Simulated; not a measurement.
# S8Zn2In4Sn, a composed functional: a self-consistent calculation at fixed positions

Program: an electronic-structure code (development build), plane waves with its own PAW datasets. The cell is a crystal's, with a point defect. It was generated, and needn't be a real material.

## Input

Lengths are in Å, energies in eV and positions fractional. Keys for the starting density, mixing and convergence are left out.

```yaml
crystal:
  lattice:
    - [-0.00325, 5.286634, 5.451866]
    - [5.261817, -0.041992, 5.490607]
    - [5.430151, 5.493709, -0.210326]
  atoms:
    - { symbol: S, position: [0.381447, 0.388456, 0.386189] }
    - { symbol: S, position: [0.402818, 0.870923, 0.861833] }
    - { symbol: S, position: [0.383732, 0.387793, 0.844113] }
    - { symbol: S, position: [0.872096, 0.405035, 0.864545] }
    - { symbol: S, position: [0.853749, 0.380421, 0.382529] }
    - { symbol: S, position: [0.865164, 0.859174, 0.871231] }
    - { symbol: S, position: [0.380848, 0.851631, 0.386726] }
    - { symbol: S, position: [0.86674, 0.863873, 0.393805] }
    - { symbol: Zn, position: [0.500478, 0.501198, 0.496946] }
    - { symbol: Zn, position: [0.752815, 0.743273, 0.750994] }
    - { symbol: In, position: [0.122947, 0.125129, 0.128078] }
    - { symbol: In, position: [0.619616, 0.129909, 0.121268] }
    - { symbol: In, position: [0.130996, 0.127025, 0.616207] }
    - { symbol: In, position: [0.129671, 0.62322, 0.122826] }
    - { symbol: Sn, position: [0.110087, 0.705472, 0.618391] }
kpoints:
  mp_grid: { grid: [3, 3, 3], shift: [0.5, 0.0, 0.0] }
magnetization:
  spin_polarized: false
scf:
  occupations: { method: fermi_dirac }
  lower_state_search: "off"
hamiltonian:
  pseudopotentials: { kind: paw }
  xc: { exchange: b88, correlation: pbe }
total_charge: -1
basis:
  ecutwfc: 420
```

## Result

- Free energy: -42406.5650 eV per cell, -2827.1043 eV per atom (its zero depends on the PAW datasets)
- Energy extrapolated to zero smearing: -42406.4727 eV per cell
- Valence electrons: 139
- k-points at the start of the run: 14
- Spin: not polarised

Electrons near each atom are the smooth valence density's integral over a sphere (radii in Å: S 1.32, Zn 1.40, In 1.40, Sn 1.40). The spheres may overlap, only waves up to 11 Å⁻¹ are summed, and the values aren't ionic charges.

| Atom | Electrons |
|---|---|
| S 1 | 5.44 |
| S 2 | 5.36 |
| S 3 | 5.37 |
| S 4 | 5.42 |
| S 5 | 5.36 |
| S 6 | 5.62 |
| S 7 | 5.53 |
| S 8 | 5.38 |
| Zn 9 | 12.18 |
| Zn 10 | 12.30 |
| In 11 | 11.34 |
| In 12 | 11.39 |
| In 13 | 11.35 |
| In 14 | 11.33 |
| Sn 15 | 12.76 |

Long-wave Fourier components of the smooth valence density, as its integral over the cell times exp(-iG·r), in electrons:

| h k l | d, Å | Re | Im |
|---|---|---|---|
| 0 0 1 | 6.509 | -6.56 | 5.10 |
| 0 1 0 | 6.244 | -1.98 | 8.72 |
| 1 1 1 | 6.189 | -8.48 | -2.30 |
| 1 0 0 | 6.188 | 11.5 | -11.1 |
| 1 1 0 | 5.570 | 3.73 | 10.2 |
| 1 0 1 | 5.405 | -2.01 | 11.6 |
| 0 1 1 | 5.344 | -5.98 | -10.5 |
| 0 1 -1 | 3.969 | 27.9 | -4.08 |
| 1 0 -1 | 3.916 | 9.36 | 0.60 |
| 1 1 2 | 3.858 | 28.3 | -3.02 |
| 1 2 1 | 3.799 | 25.3 | -6.40 |
| 2 1 1 | 3.795 | 9.62 | 1.58 |
| 1 -1 0 | 3.745 | 10.8 | -6.15 |
| 1 1 -1 | 3.419 | -17.9 | 14.6 |

This state isn't known to be the ground state.
